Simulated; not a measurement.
# P2LaIO4, PBE: a self-consistent calculation at fixed positions

Program: an electronic-structure code (development build), plane waves with its own PAW datasets. The cell is a known structure type with other elements put in, at an estimated volume. It was generated, and needn't be a real material.

## Input

Lengths are in Å, energies in eV and positions fractional. Keys for the starting density, mixing and convergence are left out.

```yaml
crystal:
  lattice:
    - [3.764588, 0.0, 0.0]
    - [0.0, 3.764588, 0.0]
    - [0.0, 0.0, 9.137655]
  atoms:
    - { symbol: P, position: [0.5, 0.5, 0.7374] }
    - { symbol: P, position: [0.5, 0.5, 0.2626] }
    - { symbol: La, position: [0.0, 0.0, 0.0] }
    - { symbol: I, position: [0.0, 0.0, 0.5] }
    - { symbol: O, position: [0.5, 0.0, 0.852] }
    - { symbol: O, position: [0.0, 0.5, 0.852] }
    - { symbol: O, position: [0.5, 0.0, 0.148] }
    - { symbol: O, position: [0.0, 0.5, 0.148] }
kpoints:
  mp_grid: { grid: [5, 5, 2], shift: [0.5, 0.5, 0.0] }
magnetization:
  spin_polarized: false
scf:
  occupations: { method: fermi_dirac }
  lower_state_search: "off"
hamiltonian:
  pseudopotentials: { kind: paw }
  xc: pbe
total_charge: 2
basis:
  ecutwfc: 420
```

## Result

- Free energy: -17558.3205 eV per cell, -2194.7901 eV per atom (its zero depends on the PAW datasets)
- Energy extrapolated to zero smearing: -17558.2007 eV per cell
- Valence electrons: 60
- k-points at the start of the run: 12
- Spin: not polarised

Electrons near each atom are the smooth valence density's integral over a sphere (radii in Å: P 1.39, La 1.40, I 1.40, O 0.95). The spheres may overlap, only waves up to 11 Å⁻¹ are summed, and the values aren't ionic charges.

| Atom | Electrons |
|---|---|
| P 1 | 3.76 |
| P 2 | 3.76 |
| La 3 | 8.48 |
| I 4 | 14.65 |
| O 5 | 5.53 |
| O 6 | 5.53 |
| O 7 | 5.53 |
| O 8 | 5.53 |

Long-wave Fourier components of the smooth valence density, as its integral over the cell times exp(-iG·r), in electrons:

| h k l | d, Å | Re | Im |
|---|---|---|---|
| 0 0 1 | 9.138 | 7.06 | 0.00 |
| 0 0 2 | 4.569 | 8.15 | 0.00 |
| 0 1 0 | 3.765 | 13.1 | 0.00 |
| 1 0 0 | 3.765 | 13.1 | 0.00 |
| 0 1 1 | 3.481 | -5.62 | 0.00 |
| 0 1 -1 | 3.481 | -5.62 | 0.00 |
| 1 0 1 | 3.481 | -5.62 | 0.00 |
| 1 0 -1 | 3.481 | -5.62 | 0.00 |
| 0 0 3 | 3.046 | -21.8 | 0.00 |
| 0 1 2 | 2.905 | 16.3 | 0.00 |
| 0 1 -2 | 2.905 | 16.3 | 0.00 |
| 1 0 2 | 2.905 | 16.3 | 0.00 |
| 1 0 -2 | 2.905 | 16.3 | 0.00 |
| 1 1 0 | 2.662 | -1.78 | 0.00 |

This state isn't known to be the ground state.
